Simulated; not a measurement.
# O6Sr4Cu2, r2SCAN: a self-consistent calculation at fixed positions

Program: an electronic-structure code (development build), plane waves with its own PAW datasets. The cell matches entry 1530992 of the Crystallography Open Database, at 1.024 times its volume per atom.

## Input

Lengths are in Å, energies in eV and positions fractional. Keys for the starting density, mixing and convergence are left out.

```yaml
crystal:
  lattice:
    - [0.0, 3.94683056, 0.0]
    - [6.40837119, -1.97341528, 1.76543538]
    - [-12.81674238, 0.0, 3.53087077]
  atoms:
    - { symbol: O, position: [0.0, 0.0, 0.0] }
    - { symbol: O, position: [0.5, 0.0, 0.5] }
    - { symbol: Sr, position: [0.17605, 0.3521, 0.32395] }
    - { symbol: Sr, position: [0.67605, 0.3521, 0.82395] }
    - { symbol: Sr, position: [0.32395, 0.6479, 0.17605] }
    - { symbol: Sr, position: [0.82395, 0.6479, 0.67605] }
    - { symbol: Cu, position: [0.0, 0.0, 0.5], spin: 1.0 }
    - { symbol: Cu, position: [0.5, 0.0, 0.0], spin: 1.0 }
    - { symbol: O, position: [0.07735, 0.1547, 0.42265] }
    - { symbol: O, position: [0.57735, 0.1547, 0.92265] }
    - { symbol: O, position: [0.42265, 0.8453, 0.07735] }
    - { symbol: O, position: [0.92265, 0.8453, 0.57735] }
kpoints:
  mp_grid: { grid: [5, 5, 3], shift: [0.0, 0.0, 0.5] }
magnetization:
  spin_polarized: true
scf:
  occupations: { method: fermi_dirac }
hamiltonian:
  pseudopotentials: { kind: paw }
  xc: r2scan
basis:
  ecutwfc: 500
```

## Result

- Free energy: -30906.4325 eV per cell, -2575.5360 eV per atom (its zero depends on the PAW datasets)
- Energy extrapolated to zero smearing: -30906.3990 eV per cell
- Valence electrons: 114
- k-points at the start of the run: 24
- Spin: collinear
- Total spin moment of the cell: about 0.3 μB

Electrons near each atom are the smooth valence density's integral over a sphere (radii in Å: O 0.95, Sr 1.40, Cu 1.40). The spheres may overlap, only waves up to 11 Å⁻¹ are summed, and the values aren't ionic charges. The spin moments are the program's own, from other spheres that don't overlap.

| Atom | Electrons | Spin moment, μB |
|---|---|---|
| O 1 | 5.69 | 0.03 |
| O 2 | 5.69 | 0.03 |
| Sr 3 | 8.10 | 0.00 |
| Sr 4 | 8.10 | 0.00 |
| Sr 5 | 8.10 | 0.00 |
| Sr 6 | 8.10 | 0.00 |
| Cu 7 | 18.96 | 0.12 |
| Cu 8 | 18.96 | 0.12 |
| O 9 | 5.65 | 0.02 |
| O 10 | 5.65 | 0.02 |
| O 11 | 5.65 | 0.02 |
| O 12 | 5.65 | 0.02 |

Long-wave Fourier components of the smooth valence density, as its integral over the cell times exp(-iG·r), in electrons:

| h k l | d, Å | Re | Im |
|---|---|---|---|
| 0 1 -2 | 6.408 | 29.2 | 0.00 |
| 1 0 -1 | 3.772 | -18.7 | 0.00 |
| 1 -1 1 | 3.772 | -18.7 | 0.00 |
| 0 0 2 | 3.404 | 38.6 | 0.00 |
| 0 1 0 | 3.404 | 38.6 | 0.00 |
| 0 2 -4 | 3.204 | 8.12 | 0.00 |
| 1 1 -3 | 2.899 | -18.9 | 0.00 |
| 1 -2 3 | 2.899 | -18.9 | 0.00 |
| 0 1 -4 | 2.722 | 35.0 | 0.00 |
| 0 2 -2 | 2.722 | 35.0 | 0.00 |
| 1 0 1 | 2.631 | -51.2 | 0.00 |
| 1 -1 -1 | 2.631 | -51.2 | 0.00 |
| 1 0 -3 | 2.434 | -8.70 | 0.00 |
| 1 -1 3 | 2.434 | -8.70 | 0.00 |

This state isn't known to be the ground state.
